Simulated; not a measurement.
# Fe3O8ClPb4, a composed functional: a self-consistent calculation at fixed positions

Program: an electronic-structure code (development build), plane waves with its own PAW datasets. The cell is a slab in vacuum. It was generated, and needn't be a real material.

## Input

Lengths are in Å, energies in eV and positions fractional. Keys for the starting density, mixing and convergence are left out.

```yaml
crystal:
  lattice:
    - [15.417282, 0.0, 0.0]
    - [-0.005422, 3.968055, 0.0]
    - [0.0, 0.0, 19.45297029]
  atoms:
    - { symbol: Fe, position: [0.50523, 0.967692, 0.55262917] }
    - { symbol: O, position: [0.502561, 0.012065, 0.45737477] }
    - { symbol: O, position: [0.519386, 0.400652, 0.54270215] }
    - { symbol: Cl, position: [0.00389, 0.927485, 0.52606373] }
    - { symbol: Pb, position: [0.111805, 0.466682, 0.44237063] }
    - { symbol: Pb, position: [0.884607, 0.418562, 0.43695127] }
    - { symbol: Pb, position: [0.387435, 0.415074, 0.44123101] }
    - { symbol: Pb, position: [0.605008, 0.480645, 0.44830369] }
    - { symbol: Fe, position: [0.245338, 0.868184, 0.53353158] }
    - { symbol: Fe, position: [0.741069, 0.990712, 0.54846727] }
    - { symbol: O, position: [0.371344, 0.999647, 0.56304873] }
    - { symbol: O, position: [0.644609, 0.937581, 0.53936656] }
    - { symbol: O, position: [0.218714, 0.983068, 0.44928595] }
    - { symbol: O, position: [0.211288, 0.432395, 0.53078309] }
    - { symbol: O, position: [0.790841, 0.039041, 0.43841548] }
    - { symbol: O, position: [0.787208, 0.491575, 0.55063784] }
kpoints:
  mp_grid: { grid: [2, 5, 1], shift: [0.5, 0.0, 0.0] }
magnetization:
  spin_polarized: false
scf:
  occupations: { method: fermi_dirac, width: 0.0304 }
  lower_state_search: "off"
hamiltonian:
  pseudopotentials: { kind: paw }
  xc:
    exchange: { pbe: { weight: 1.0, kappa: 0.842, mu: 0.1289 } }
    correlation: pbe
efield:
  axis: 3
  dipole_correction: true
basis:
  ecutwfc: 420
```

## Result

- Free energy: -65859.6240 eV per cell, -4116.2265 eV per atom (its zero depends on the PAW datasets)
- Energy extrapolated to zero smearing: -65859.5783 eV per cell
- Valence electrons: 159
- k-points at the start of the run: 5
- Spin: not polarised

Electrons near each atom are the smooth valence density's integral over a sphere (radii in Å: Fe 1.40, O 0.95, Cl 1.28, Pb 1.40). The spheres may overlap, only waves up to 11 Å⁻¹ are summed, and the values aren't ionic charges.

| Atom | Electrons |
|---|---|
| Fe 1 | 16.25 |
| O 2 | 5.57 |
| O 3 | 5.62 |
| Cl 4 | 6.11 |
| Pb 5 | 11.83 |
| Pb 6 | 11.92 |
| Pb 7 | 11.75 |
| Pb 8 | 11.86 |
| Fe 9 | 16.22 |
| Fe 10 | 16.73 |
| O 11 | 5.39 |
| O 12 | 5.83 |
| O 13 | 5.56 |
| O 14 | 5.55 |
| O 15 | 5.49 |
| O 16 | 5.42 |

Long-wave Fourier components of the smooth valence density, as its integral over the cell times exp(-iG·r), in electrons:

| h k l | d, Å | Re | Im |
|---|---|---|---|
| 0 0 1 | 19.453 | -149 | -2.33 |
| 1 0 0 | 15.417 | -23.9 | 1.22 |
| 1 0 1 | 12.083 | 21.0 | -7.89 |
| 1 0 -1 | 12.083 | 24.2 | 6.51 |
| 0 0 2 | 9.726 | 122 | 2.60 |
| 1 0 2 | 8.226 | -15.8 | 12.2 |
| 1 0 -2 | 8.226 | -21.9 | -13.8 |
| 2 0 0 | 7.709 | -11.1 | -4.29 |
| 2 0 1 | 7.167 | 12.3 | 0.84 |
| 2 0 -1 | 7.167 | 9.33 | 8.90 |
| 0 0 3 | 6.484 | -83.8 | 0.25 |
| 2 0 2 | 6.041 | -12.7 | 1.30 |
| 2 0 -2 | 6.041 | -7.36 | -14.0 |
| 1 0 3 | 5.977 | 9.17 | -13.5 |

This state isn't known to be the ground state.
